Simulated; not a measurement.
# I4Be2FeSc3C4, PBE: a self-consistent calculation at fixed positions

Program: an electronic-structure code (development build), plane waves with its own PAW datasets. The cell is a stack of two films. It was generated, and needn't be a real material.

## Input

Lengths are in Å, energies in eV and positions fractional. Keys for the starting density, mixing and convergence are left out.

```yaml
crystal:
  lattice:
    - [5.83664, -0.013022, -0.037537]
    - [0.373073, -6.303347, -0.016734]
    - [-0.055807, 0.019591, 8.621324]
  atoms:
    - { symbol: I, position: [0.357281, 0.737861, 0.492069] }
    - { symbol: I, position: [0.903735, 0.740246, 0.178093] }
    - { symbol: I, position: [0.351625, 0.226248, 0.167665] }
    - { symbol: I, position: [0.908157, 0.228993, 0.480612] }
    - { symbol: Be, position: [0.135517, 0.984628, 0.316678] }
    - { symbol: Be, position: [0.125367, 0.490759, 0.332428] }
    - { symbol: Fe, position: [0.677849, 0.615373, 0.90271] }
    - { symbol: Sc, position: [0.168094, 0.621575, 0.902294] }
    - { symbol: Sc, position: [0.904587, 0.239328, 0.861932] }
    - { symbol: Sc, position: [0.426726, 0.042584, 0.937733] }
    - { symbol: C, position: [0.838094, 0.925115, 0.931649] }
    - { symbol: C, position: [0.440887, 0.798403, 0.726718] }
    - { symbol: C, position: [0.486333, 0.370709, 0.871275] }
    - { symbol: C, position: [0.299124, 0.334594, 0.775206] }
kpoints:
  mp_grid: { grid: [3, 3, 2], shift: [0.5, 0.0, 0.5] }
magnetization:
  spin_polarized: false
scf:
  occupations: { method: fermi_dirac }
  lower_state_search: "off"
hamiltonian:
  pseudopotentials: { kind: paw }
  xc: pbe
basis:
  ecutwfc: 420
```

## Result

- Free energy: -42119.1140 eV per cell, -3008.5081 eV per atom (its zero depends on the PAW datasets)
- Energy extrapolated to zero smearing: -42118.9535 eV per cell
- Valence electrons: 137
- k-points at the start of the run: 9
- Spin: not polarised

Electrons near each atom are the smooth valence density's integral over a sphere (radii in Å: I 1.40, Be 1.31, Fe 1.40, Sc 1.40, C 1.06). The spheres may overlap, only waves up to 11 Å⁻¹ are summed, and the values aren't ionic charges.

| Atom | Electrons |
|---|---|
| I 1 | 15.17 |
| I 2 | 15.18 |
| I 3 | 15.33 |
| I 4 | 15.13 |
| Be 5 | 1.88 |
| Be 6 | 1.79 |
| Fe 7 | 15.76 |
| Sc 8 | 9.65 |
| Sc 9 | 9.62 |
| Sc 10 | 10.02 |
| C 11 | 3.53 |
| C 12 | 3.48 |
| C 13 | 4.15 |
| C 14 | 3.98 |

Long-wave Fourier components of the smooth valence density, as its integral over the cell times exp(-iG·r), in electrons:

| h k l | d, Å | Re | Im |
|---|---|---|---|
| 0 0 1 | 8.621 | 24.5 | 4.56 |
| 0 1 0 | 6.303 | -5.91 | 4.06 |
| 1 0 0 | 5.825 | -0.25 | -4.50 |
| 0 1 -1 | 5.099 | -3.96 | 11.0 |
| 0 1 1 | 5.077 | -5.73 | -5.57 |
| 1 0 -1 | 4.855 | -1.79 | 17.6 |
| 1 0 1 | 4.799 | -12.5 | -1.85 |
| 1 1 0 | 4.415 | -4.69 | -9.09 |
| 0 0 2 | 4.310 | 17.1 | 24.7 |
| 1 -1 0 | 4.153 | 1.50 | 1.46 |
| 1 1 -1 | 3.950 | -48.6 | 4.80 |
| 1 1 1 | 3.909 | -12.5 | 32.6 |
| 1 -1 -1 | 3.750 | 39.6 | -19.9 |
| 1 -1 1 | 3.733 | 2.95 | -40.4 |

This state isn't known to be the ground state.
